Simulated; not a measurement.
# Sn2Zn2P4, Hartree-Fock: a self-consistent calculation at fixed positions

Program: an electronic-structure code (development build), plane waves with its own PAW datasets. The cell is a known structure type with other elements put in, at an estimated volume. It was generated, and needn't be a real material.

## Input

Lengths are in Å, energies in eV and positions fractional. Keys for the starting density, mixing and convergence are left out.

```yaml
crystal:
  lattice:
    - [0.0, 5.691486, 0.0]
    - [5.691486, 0.0, 0.0]
    - [2.845743, 2.845743, -5.608094]
  atoms:
    - { symbol: Sn, position: [0.5, 0.5, 0.0] }
    - { symbol: Sn, position: [0.25, 0.75, 0.5] }
    - { symbol: Zn, position: [0.0, 0.0, 0.0] }
    - { symbol: Zn, position: [0.75, 0.25, 0.5] }
    - { symbol: P, position: [0.375, 0.389, 0.75] }
    - { symbol: P, position: [0.611, 0.125, 0.25] }
    - { symbol: P, position: [0.875, 0.861, 0.75] }
    - { symbol: P, position: [0.139, 0.625, 0.25] }
kpoints:
  mp_grid: { grid: [2, 2, 2], shift: [0, 0, 0] }
magnetization:
  spin_polarized: false
scf:
  occupations: { method: fermi_dirac }
hamiltonian:
  pseudopotentials: { kind: paw }
  xc: hf
total_charge: 1
basis:
  ecutwfc: 420
```

## Result

The hybrid ran on the mesh above. Its free energy and density were then corrected to a 4×4×3 mesh, by adding the change that a PBE run showed between the two meshes.

- Free energy: -21468.3933 eV per cell, -2683.5492 eV per atom (its zero depends on the PAW datasets)
- Valence electrons: 71
- k-points at the start of the run: 4
- Spin: not polarised

Electrons near each atom are the smooth valence density's integral over a sphere (radii in Å: Sn 1.40, Zn 1.40, P 1.39). The spheres may overlap, only waves up to 11 Å⁻¹ are summed, and the values aren't ionic charges.

| Atom | Electrons |
|---|---|
| Sn 1 | 12.41 |
| Sn 2 | 12.41 |
| Zn 3 | 11.07 |
| Zn 4 | 11.07 |
| P 5 | 4.65 |
| P 6 | 4.65 |
| P 7 | 4.65 |
| P 8 | 4.65 |

Long-wave Fourier components of the smooth valence density, as its integral over the cell times exp(-iG·r), in electrons:

| h k l | d, Å | Re | Im |
|---|---|---|---|
| 0 1 0 | 5.075 | -1.18 | 1.18 |
| 1 0 0 | 5.075 | -1.18 | -1.18 |
| 0 1 1 | 5.075 | -1.18 | -1.18 |
| 1 0 1 | 5.075 | -1.18 | 1.18 |
| 1 1 0 | 3.270 | 35.0 | 8.61 |
| 1 1 2 | 3.270 | 35.0 | -8.61 |
| 1 -1 1 | 3.270 | 35.0 | 8.61 |
| 1 -1 -1 | 3.270 | 35.0 | -8.61 |
| 0 1 -1 | 3.125 | 0.56 | 0.56 |
| 1 0 -1 | 3.125 | 0.56 | -0.56 |
| 0 1 2 | 3.125 | 0.56 | -0.56 |
| 1 0 2 | 3.125 | 0.56 | 0.56 |
| 0 2 1 | 2.846 | 25.8 | 0.00 |
| 2 0 1 | 2.846 | 25.8 | 0.00 |

This state isn't known to be the ground state.
